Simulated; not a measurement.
# In4Bi4, r2SCAN: a self-consistent calculation at fixed positions

Program: an electronic-structure code (development build), plane waves with its own PAW datasets. The cell is a slab in vacuum. It was generated, and needn't be a real material.

## Input

Lengths are in Å, energies in eV and positions fractional. Keys for the starting density, mixing and convergence are left out.

```yaml
crystal:
  lattice:
    - [4.928245, 0.0, 0.0]
    - [0.036691, 7.049131, 0.0]
    - [0.0, 0.0, 22.86476215]
  atoms:
    - { symbol: In, position: [0.961538, 0.405259, 0.44104369] }
    - { symbol: In, position: [0.004947, 0.876523, 0.59560373] }
    - { symbol: In, position: [0.018248, 0.900646, 0.4602215] }
    - { symbol: In, position: [0.995655, 0.31927, 0.62824892] }
    - { symbol: Bi, position: [0.327282, 0.165049, 0.37175108] }
    - { symbol: Bi, position: [0.330984, 0.622183, 0.51422877] }
    - { symbol: Bi, position: [0.601942, 0.594604, 0.38012259] }
    - { symbol: Bi, position: [0.551956, 0.133414, 0.52462562] }
kpoints:
  mp_grid: { grid: [4, 3, 1], shift: [0.0, 0.0, 0.0] }
magnetization:
  spin_polarized: false
scf:
  occupations: { method: fermi_dirac }
  lower_state_search: "off"
hamiltonian:
  pseudopotentials: { kind: paw }
  xc: r2scan
efield:
  axis: 3
  dipole_correction: true
basis:
  ecutwfc: 500
```

## Result

- Free energy: -72088.4246 eV per cell, -9011.0531 eV per atom (its zero depends on the PAW datasets)
- Energy extrapolated to zero smearing: -72088.3598 eV per cell
- Valence electrons: 112
- k-points at the start of the run: 7
- Spin: not polarised

Electrons near each atom are the smooth valence density's integral over a sphere (radii in Å: In 1.40, Bi 1.40). The spheres may overlap, only waves up to 11 Å⁻¹ are summed, and the values aren't ionic charges.

| Atom | Electrons |
|---|---|
| In 1 | 11.52 |
| In 2 | 11.34 |
| In 3 | 11.41 |
| In 4 | 11.23 |
| Bi 5 | 12.75 |
| Bi 6 | 12.88 |
| Bi 7 | 12.84 |
| Bi 8 | 12.77 |

Long-wave Fourier components of the smooth valence density, as its integral over the cell times exp(-iG·r), in electrons:

| h k l | d, Å | Re | Im |
|---|---|---|---|
| 0 0 1 | 22.865 | -94.3 | -8.52 |
| 0 0 2 | 11.432 | 51.9 | 11.9 |
| 0 0 3 | 7.622 | -8.70 | -8.98 |
| 0 1 0 | 7.049 | -1.65 | -6.63 |
| 0 1 1 | 6.736 | 0.24 | 8.41 |
| 0 1 -1 | 6.736 | 0.60 | -2.33 |
| 0 1 2 | 6.000 | 3.16 | -4.70 |
| 0 1 -2 | 6.000 | 1.50 | 14.4 |
| 0 0 4 | 5.716 | -14.9 | 2.74 |
| 0 1 3 | 5.175 | -6.36 | 0.50 |
| 0 1 -3 | 5.175 | -2.69 | -21.9 |
| 1 0 0 | 4.928 | 9.66 | -8.41 |
| 1 0 1 | 4.817 | -9.66 | 22.1 |
| 1 0 -1 | 4.817 | -6.29 | -7.66 |

This state isn't known to be the ground state.
